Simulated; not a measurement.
# H4Y4C2, r2SCAN: a self-consistent calculation at fixed positions

Program: an electronic-structure code (development build), plane waves with its own PAW datasets. The cell is a slab in vacuum. It was generated, and needn't be a real material.

## Input

Lengths are in Å, energies in eV and positions fractional. Keys for the starting density, mixing and convergence are left out.

```yaml
crystal:
  lattice:
    - [5.946383, 0.0, 0.0]
    - [-0.012615, -3.64135, 0.0]
    - [0.0, 0.0, 17.511266]
  atoms:
    - { symbol: H, position: [0.57659, 0.653685, 0.090278] }
    - { symbol: H, position: [0.604064, 0.107155, 0.271905] }
    - { symbol: H, position: [0.405485, 0.155704, 0.146466] }
    - { symbol: H, position: [0.43205, 0.573573, 0.331841] }
    - { symbol: "Y", position: [0.234851, 0.547565, 0.10065] }
    - { symbol: "Y", position: [0.218611, 0.012819, 0.266404] }
    - { symbol: "Y", position: [0.78246, 0.090781, 0.149643] }
    - { symbol: "Y", position: [0.783342, 0.537146, 0.326368] }
    - { symbol: C, position: [0.990278, 0.029644, 0.026651] }
    - { symbol: C, position: [0.001887, 0.598455, 0.223255] }
kpoints:
  mp_grid: { grid: [3, 5, 1], shift: [0.5, 0.0, 0.0] }
magnetization:
  spin_polarized: false
scf:
  occupations: { method: fermi_dirac }
  lower_state_search: "off"
hamiltonian:
  pseudopotentials: { kind: paw }
  xc: r2scan
basis:
  ecutwfc: 500
```

## Result

- Free energy: -16004.1067 eV per cell, -1600.4107 eV per atom (its zero depends on the PAW datasets)
- Energy extrapolated to zero smearing: -16004.0081 eV per cell
- Valence electrons: 56
- k-points at the start of the run: 8
- Spin: not polarised

Electrons near each atom are the smooth valence density's integral over a sphere (radii in Å: H 0.66, Y 1.40, C 1.06). The spheres may overlap, only waves up to 11 Å⁻¹ are summed, and the values aren't ionic charges.

| Atom | Electrons |
|---|---|
| H 1 | 0.68 |
| H 2 | 0.69 |
| H 3 | 0.72 |
| H 4 | 0.67 |
| Y 5 | 8.94 |
| Y 6 | 9.07 |
| Y 7 | 8.90 |
| Y 8 | 8.98 |
| C 9 | 3.22 |
| C 10 | 3.88 |

Long-wave Fourier components of the smooth valence density, as its integral over the cell times exp(-iG·r), in electrons:

| h k l | d, Å | Re | Im |
|---|---|---|---|
| 0 0 1 | 17.511 | 14.4 | -42.7 |
| 0 0 2 | 8.756 | -16.7 | -11.9 |
| 1 0 0 | 5.946 | 10.3 | 0.07 |
| 0 0 3 | 5.837 | 1.89 | -0.17 |
| 1 0 1 | 5.631 | 4.98 | -11.1 |
| 1 0 -1 | 5.631 | 3.38 | 2.40 |
| 1 0 2 | 4.919 | -6.58 | -3.68 |
| 1 0 -2 | 4.919 | 2.84 | 0.91 |
| 0 0 4 | 4.378 | -3.67 | -11.3 |
| 1 0 3 | 4.165 | 2.06 | 3.30 |
| 1 0 -3 | 4.165 | 0.14 | -1.20 |
| 0 1 0 | 3.641 | -0.14 | 0.45 |
| 0 1 1 | 3.565 | 3.24 | -1.05 |
| 0 1 -1 | 3.565 | 2.57 | -1.43 |

This state isn't known to be the ground state.
